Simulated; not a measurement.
# Sr4H8, r2SCAN: a self-consistent calculation at fixed positions

Program: an electronic-structure code (development build), plane waves with its own PAW datasets. The cell matches entry 4030810 of the Crystallography Open Database, at 1.028 times its volume per atom.

## Input

Lengths are in Å, energies in eV and positions fractional. Keys for the starting density, mixing and convergence are left out.

```yaml
crystal:
  lattice:
    - [6.41874617, 0.0, 0.0]
    - [0.0, 3.89201446, 0.0]
    - [0.0, 0.0, 7.3692978]
  atoms:
    - { symbol: Sr, position: [0.2607, 0.25, 0.8895] }
    - { symbol: Sr, position: [0.2393, 0.75, 0.3895] }
    - { symbol: Sr, position: [0.7607, 0.25, 0.6105] }
    - { symbol: Sr, position: [0.7393, 0.75, 0.1105] }
    - { symbol: H, position: [0.63, 0.25, 0.92] }
    - { symbol: H, position: [0.87, 0.75, 0.42] }
    - { symbol: H, position: [0.13, 0.25, 0.58] }
    - { symbol: H, position: [0.37, 0.75, 0.08] }
    - { symbol: H, position: [0.05, 0.25, 0.17] }
    - { symbol: H, position: [0.45, 0.75, 0.67] }
    - { symbol: H, position: [0.55, 0.25, 0.33] }
    - { symbol: H, position: [0.95, 0.75, 0.83] }
kpoints:
  mp_grid: { grid: [3, 5, 3], shift: [0.5, 0.5, 0.0] }
magnetization:
  spin_polarized: false
scf:
  occupations: { method: fermi_dirac }
  lower_state_search: "off"
hamiltonian:
  pseudopotentials: { kind: paw }
  xc: r2scan
basis:
  ecutwfc: 500
```

## Result

- Free energy: -14355.8300 eV per cell, -1196.3192 eV per atom (its zero depends on the PAW datasets)
- Energy extrapolated to zero smearing: -14355.8300 eV per cell
- Valence electrons: 48
- k-points at the start of the run: 12
- Spin: not polarised

Electrons near each atom are the smooth valence density's integral over a sphere (radii in Å: Sr 1.40, H 0.66). The spheres may overlap, only waves up to 11 Å⁻¹ are summed, and the values aren't ionic charges.

| Atom | Electrons |
|---|---|
| Sr 1 | 8.01 |
| Sr 2 | 8.01 |
| Sr 3 | 8.01 |
| Sr 4 | 8.01 |
| H 5 | 0.68 |
| H 6 | 0.68 |
| H 7 | 0.68 |
| H 8 | 0.68 |
| H 9 | 0.63 |
| H 10 | 0.63 |
| H 11 | 0.63 |
| H 12 | 0.63 |

Long-wave Fourier components of the smooth valence density, as its integral over the cell times exp(-iG·r), in electrons:

| h k l | d, Å | Re | Im |
|---|---|---|---|
| 1 0 1 | 4.840 | -2.09 | 0.00 |
| 1 0 -1 | 4.840 | -2.09 | 0.00 |
| 0 0 2 | 3.685 | 4.25 | 0.00 |
| 0 1 1 | 3.442 | 12.4 | 0.00 |
| 0 1 -1 | 3.442 | -12.4 | 0.00 |
| 2 0 0 | 3.209 | -17.3 | 0.00 |
| 1 0 2 | 3.196 | 16.4 | 0.00 |
| 1 0 -2 | 3.196 | -16.4 | 0.00 |
| 1 1 1 | 3.033 | -12.8 | 0.00 |
| 1 1 -1 | 3.033 | -12.8 | 0.00 |
| 1 -1 1 | 3.033 | 12.8 | 0.00 |
| 1 -1 -1 | 3.033 | 12.8 | 0.00 |
| 2 0 1 | 2.942 | -1.57 | 0.00 |
| 2 0 -1 | 2.942 | 1.57 | 0.00 |

This state isn't known to be the ground state.
